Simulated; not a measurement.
# C2H2, PBE: a self-consistent calculation at fixed positions

Program: an electronic-structure code (development build), plane waves with its own PAW datasets. The system is an isolated atom, molecule or cluster in a periodic box.

## Input

Lengths are in Å, energies in eV and positions fractional. Keys for the starting density, mixing and convergence are left out.

```yaml
crystal:
  lattice:
    - [9.653388, 0.0, 0.0]
    - [0.0, 9.372556, 0.0]
    - [0.0, 0.0, 9.298776]
  atoms:
    - { symbol: C, position: [0.541829266, 0.463184696, 0.533454034] }
    - { symbol: C, position: [0.464984951, 0.542292472, 0.464860576] }
    - { symbol: H, position: [0.61020918, 0.401470203, 0.595344351] }
    - { symbol: H, position: [0.38979082, 0.598529797, 0.404655649] }
kpoints:
  mp_grid: { grid: [1, 1, 1], shift: [0.0, 0.0, 0.0] }
magnetization:
  spin_polarized: false
scf:
  occupations: { method: gaussian, width: 0.0963 }
  lower_state_search: "off"
hamiltonian:
  pseudopotentials: { kind: paw }
  xc: pbe
basis:
  ecutwfc: 420
```

## Result

- Free energy: -531.3123 eV per cell, -132.8281 eV per atom (its zero depends on the PAW datasets)
- Energy extrapolated to zero smearing: -531.3123 eV per cell
- Valence electrons: 10
- k-points at the start of the run: 1
- Spin: not polarised

Electrons near each atom are the smooth valence density's integral over a sphere (radii in Å: C 1.06, H 0.66). The spheres may overlap, only waves up to 11 Å⁻¹ are summed, and the values aren't ionic charges.

| Atom | Electrons |
|---|---|
| C 1 | 4.45 |
| C 2 | 4.44 |
| H 3 | 0.88 |
| H 4 | 0.87 |

Long-wave Fourier components of the smooth valence density, as its integral over the cell times exp(-iG·r), in electrons:

| h k l | d, Å | Re | Im |
|---|---|---|---|
| 1 0 0 | 9.653 | -8.87 | 0.16 |
| 0 1 0 | 9.373 | -8.89 | 0.13 |
| 0 0 1 | 9.299 | -8.96 | -0.04 |
| 1 1 0 | 6.724 | 8.87 | -0.28 |
| 1 -1 0 | 6.724 | 6.98 | -0.03 |
| 1 0 1 | 6.697 | 7.11 | -0.11 |
| 1 0 -1 | 6.697 | 8.85 | -0.20 |
| 0 1 1 | 6.601 | 8.82 | -0.09 |
| 0 1 -1 | 6.601 | 7.16 | -0.15 |
| 1 1 1 | 5.449 | -7.91 | 0.23 |
| 1 1 -1 | 5.449 | -8.00 | 0.29 |
| 1 -1 1 | 5.449 | -4.92 | -0.01 |
| 1 -1 -1 | 5.449 | -7.77 | 0.06 |
| 2 0 0 | 4.827 | 6.15 | -0.25 |

This state isn't known to be the ground state.
